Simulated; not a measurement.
# Os2YbSi2, PBE with spin-orbit coupling: a self-consistent calculation at fixed positions

Program: an electronic-structure code (development build), plane waves with its own PAW datasets. The cell is a known structure type with other elements put in, at an estimated volume. It was generated, and needn't be a real material.

## Input

Lengths are in Å, energies in eV and positions fractional. Keys for the starting density, mixing and convergence are left out.

```yaml
crystal:
  lattice:
    - [0.0, 4.153896, 0.0]
    - [4.153896, 0.0, 0.0]
    - [2.076948, 2.076948, -4.826432]
  atoms:
    - { symbol: Os, position: [0.75, 0.25, 0.5], spin: 2, spin_axis: [0.36761, 0.36761, -0.85424] }
    - { symbol: Os, position: [0.25, 0.75, 0.5], spin: 2, spin_axis: [0.36761, 0.36761, -0.85424] }
    - { symbol: Yb, position: [0.0, 0.0, 0.0], spin: 1, spin_axis: [0.36761, 0.36761, -0.85424] }
    - { symbol: Si, position: [0.375, 0.375, 0.25] }
    - { symbol: Si, position: [0.625, 0.625, 0.75] }
kpoints:
  mp_grid: { grid: [5, 5, 4], shift: [0.0, 0.0, 0.5] }
magnetization:
  noncollinear: true
  spin_orbit: true
scf:
  occupations: { method: fermi_dirac }
hamiltonian:
  pseudopotentials: { kind: paw_fr }
  xc: pbe
basis:
  ecutwfc: 420
```

## Result

- Free energy: -37913.2986 eV per cell, -7582.6597 eV per atom (its zero depends on the PAW datasets)
- Energy extrapolated to zero smearing: -37913.1854 eV per cell
- Valence electrons: 64
- k-points at the start of the run: 30
- Spin: spinor wavefunctions, with every site's spin moment under 0.01 μB

Electrons near each atom are the smooth valence density's integral over a sphere (radii in Å: Os 1.40, Yb 1.40, Si 1.40). The spheres may overlap, only waves up to 11 Å⁻¹ are summed, and the values aren't ionic charges.

| Atom | Electrons |
|---|---|
| Os 1 | 15.11 |
| Os 2 | 15.11 |
| Yb 3 | 22.02 |
| Si 4 | 4.12 |
| Si 5 | 4.12 |

Long-wave Fourier components of the smooth valence density, as its integral over the cell times exp(-iG·r), in electrons:

| h k l | d, Å | Re | Im |
|---|---|---|---|
| 0 0 1 | 4.826 | -5.31 | 0.00 |
| 0 1 0 | 3.816 | 15.9 | 0.00 |
| 0 1 1 | 3.816 | 15.9 | 0.00 |
| 1 0 0 | 3.816 | 15.9 | 0.00 |
| 1 0 1 | 3.816 | 15.9 | 0.00 |
| 1 1 1 | 2.937 | 0.44 | 0.00 |
| 1 -1 0 | 2.937 | 0.44 | 0.00 |
| 0 1 2 | 2.544 | 15.5 | 0.00 |
| 0 1 -1 | 2.544 | 15.5 | 0.00 |
| 1 0 2 | 2.544 | 15.5 | 0.00 |
| 1 0 -1 | 2.544 | 15.5 | 0.00 |
| 1 1 0 | 2.509 | 29.1 | 0.00 |
| 1 1 2 | 2.509 | 29.1 | 0.00 |
| 1 -1 1 | 2.509 | 29.1 | 0.00 |

This state isn't known to be the ground state.
